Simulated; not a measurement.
# B2, r2SCAN: a self-consistent calculation at fixed positions

Program: an electronic-structure code (development build), plane waves with its own PAW datasets. The system is an isolated atom, molecule or cluster in a periodic box.

## Input

Lengths are in Å, energies in eV and positions fractional. Keys for the starting density, mixing and convergence are left out.

```yaml
crystal:
  lattice:
    - [13.107102, 0.0, 0.0]
    - [0.0, 9.36412, 0.0]
    - [0.0, 0.0, 10.272802]
  atoms:
    - { symbol: B, position: [0.528348, 0.262703, 0.612183] }
    - { symbol: B, position: [0.410191, 0.32979, 0.491919] }
kpoints:
  mp_grid: { grid: [1, 1, 1], shift: [0.0, 0.0, 0.0] }
magnetization:
  spin_polarized: false
scf:
  occupations: { method: fermi_dirac, width: 0.0692 }
  lower_state_search: "off"
hamiltonian:
  pseudopotentials: { kind: paw }
  xc: r2scan
basis:
  ecutwfc: 500
```

## Result

- Free energy: -302.1777 eV per cell, -151.0889 eV per atom (its zero depends on the PAW datasets)
- Energy extrapolated to zero smearing: -302.0606 eV per cell
- Valence electrons: 6
- k-points at the start of the run: 1
- Spin: not polarised

Electrons near each atom are the smooth valence density's integral over a sphere (radii in Å: B 1.15). The spheres may overlap, only waves up to 11 Å⁻¹ are summed, and the values aren't ionic charges.

| Atom | Electrons |
|---|---|
| B 1 | 2.01 |
| B 2 | 2.01 |

Long-wave Fourier components of the smooth valence density, as its integral over the cell times exp(-iG·r), in electrons:

| h k l | d, Å | Re | Im |
|---|---|---|---|
| 1 0 0 | 13.107 | -5.15 | -1.01 |
| 0 0 1 | 10.273 | -4.81 | 1.63 |
| 0 1 0 | 9.364 | -1.52 | -5.08 |
| 1 0 1 | 8.085 | 3.62 | -0.49 |
| 1 0 -1 | 8.085 | 4.57 | 2.62 |
| 1 1 0 | 7.619 | 0.50 | 5.08 |
| 1 -1 0 | 7.619 | 1.95 | -3.72 |
| 0 1 1 | 6.920 | 2.86 | 4.03 |
| 0 1 -1 | 6.920 | -0.15 | 4.05 |
| 2 0 0 | 6.554 | 3.19 | 1.30 |
| 1 1 1 | 6.120 | -1.65 | -3.66 |
| 1 1 -1 | 6.120 | 1.06 | -4.54 |
| 1 -1 1 | 6.120 | -0.39 | 2.46 |
| 1 -1 -1 | 6.120 | -3.39 | 3.22 |

This state isn't known to be the ground state.
